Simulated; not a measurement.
# SmS2Rb, r2SCAN: a self-consistent calculation at fixed positions

Program: an electronic-structure code (development build), plane waves with its own PAW datasets. The cell is a known structure type with other elements put in, at an estimated volume. It was generated, and needn't be a real material.

## Input

Lengths are in Å, energies in eV and positions fractional. Keys for the starting density, mixing and convergence are left out.

```yaml
crystal:
  lattice:
    - [4.07337207, 0.0, 0.0]
    - [-2.03668553, 3.52764527, 0.0]
    - [0.0, -2.35176018, 7.69010318]
  atoms:
    - { symbol: Sm, position: [0.5, 0.0, 0.5] }
    - { symbol: S, position: [0.2311, 0.4622, 0.6933] }
    - { symbol: S, position: [0.7689, 0.5378, 0.3067] }
    - { symbol: Rb, position: [0.0, 0.0, 0.0] }
kpoints:
  mp_grid: { grid: [5, 5, 3], shift: [0.0, 0.5, 0.5] }
magnetization:
  spin_polarized: false
scf:
  occupations: { method: fermi_dirac, width: 0.0218 }
hamiltonian:
  pseudopotentials: { kind: paw }
  xc: r2scan
basis:
  ecutwfc: 500
```

## Result

- Free energy: -13350.6920 eV per cell, -3337.6730 eV per atom (its zero depends on the PAW datasets)
- Energy extrapolated to zero smearing: -13350.6832 eV per cell
- Valence electrons: 37
- k-points at the start of the run: 38 (the crystal's symmetry wasn't imposed)
- Spin: not polarised

Electrons near each atom are the smooth valence density's integral over a sphere (radii in Å: Sm 1.40, S 1.32, Rb 1.40). The spheres may overlap, only waves up to 11 Å⁻¹ are summed, and the values aren't ionic charges.

| Atom | Electrons |
|---|---|
| Sm 1 | 13.64 |
| S 2 | 5.40 |
| S 3 | 5.40 |
| Rb 4 | 7.48 |

Long-wave Fourier components of the smooth valence density, as its integral over the cell times exp(-iG·r), in electrons:

| h k l | d, Å | Re | Im |
|---|---|---|---|
| 0 0 1 | 7.690 | -10.2 | 0.00 |
| 0 0 2 | 3.845 | 10.2 | 0.00 |
| 0 1 -1 | 3.487 | -4.01 | 0.00 |
| 1 0 0 | 3.487 | -4.01 | 0.00 |
| 1 -1 0 | 3.487 | -4.01 | 0.00 |
| 0 1 0 | 3.373 | 8.06 | 0.00 |
| 1 0 -1 | 3.373 | 8.06 | 0.00 |
| 1 -1 1 | 3.373 | 8.04 | 0.00 |
| 1 0 1 | 3.009 | 17.7 | 0.00 |
| 0 1 -2 | 3.009 | 17.7 | 0.00 |
| 1 -1 -1 | 3.009 | 17.7 | 0.00 |
| 0 1 1 | 2.802 | -1.62 | 0.00 |
| 1 0 -2 | 2.802 | -1.62 | 0.00 |
| 1 -1 2 | 2.802 | -1.60 | 0.00 |

This state isn't known to be the ground state.
